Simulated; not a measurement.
# Pt5Sc, a composed functional: a self-consistent calculation at fixed positions

Program: an electronic-structure code (development build), plane waves with its own PAW datasets. The cell is a known structure type with other elements put in, then strained and with its atoms displaced. It was generated, and needn't be a real material.

## Input

Lengths are in Å, energies in eV and positions fractional. Keys for the starting density, mixing and convergence are left out.

```yaml
crystal:
  lattice:
    - [2.490406, 4.41894, 0.100383]
    - [-2.467145, 4.40551, 0.099078]
    - [0.001089, 0.09613, 4.383061]
  atoms:
    - { symbol: Pt, position: [0.389042, 0.292436, 0.011065] }
    - { symbol: Pt, position: [0.661815, 0.710727, 0.015957] }
    - { symbol: Sc, position: [0.015749, 0.972596, 0.015258] }
    - { symbol: Pt, position: [0.532551, 0.477011, 0.515128] }
    - { symbol: Pt, position: [0.473879, 0.994922, 0.514338] }
    - { symbol: Pt, position: [0.971004, 0.544455, 0.453023] }
kpoints:
  mp_grid: { grid: [4, 4, 4], shift: [0.5, 0.5, 0.5] }
magnetization:
  spin_polarized: false
scf:
  occupations: { method: cold, width: 0.0164 }
  lower_state_search: "off"
hamiltonian:
  pseudopotentials: { kind: paw }
  xc: { exchange: { rpw86: 0.43, pbe: 0.57 }, correlation: lyp }
basis:
  ecutwfc: 420
```

## Result

- Free energy: -64856.1402 eV per cell, -10809.3567 eV per atom (its zero depends on the PAW datasets)
- Energy extrapolated to zero smearing: -64856.1400 eV per cell
- Valence electrons: 101
- k-points at the start of the run: 32
- Spin: not polarised

Electrons near each atom are the smooth valence density's integral over a sphere (radii in Å: Pt 1.40, Sc 1.40). The spheres may overlap, only waves up to 11 Å⁻¹ are summed, and the values aren't ionic charges.

| Atom | Electrons |
|---|---|
| Pt 1 | 17.40 |
| Pt 2 | 17.57 |
| Sc 3 | 9.53 |
| Pt 4 | 17.44 |
| Pt 5 | 17.68 |
| Pt 6 | 17.61 |

Long-wave Fourier components of the smooth valence density, as its integral over the cell times exp(-iG·r), in electrons:

| h k l | d, Å | Re | Im |
|---|---|---|---|
| 1 1 0 | 4.409 | -21.3 | 1.10 |
| 0 0 1 | 4.380 | -5.21 | -4.65 |
| 1 0 0 | 4.331 | -23.7 | 5.18 |
| 0 1 0 | 4.312 | -12.4 | 3.74 |
| 1 1 1 | 3.179 | 5.08 | 8.43 |
| 1 0 1 | 3.114 | 4.25 | -5.41 |
| 0 1 1 | 3.106 | 12.4 | 2.39 |
| 1 0 -1 | 3.046 | 2.33 | 3.92 |
| 1 1 -1 | 3.040 | 3.84 | 0.66 |
| 0 1 -1 | 3.040 | 9.23 | -3.45 |
| 2 1 0 | 2.534 | 12.8 | -1.17 |
| 1 2 0 | 2.522 | 12.3 | -7.85 |
| 1 -1 0 | 2.479 | 12.1 | -11.9 |
| 2 1 1 | 2.231 | 25.4 | -8.50 |

This state isn't known to be the ground state.
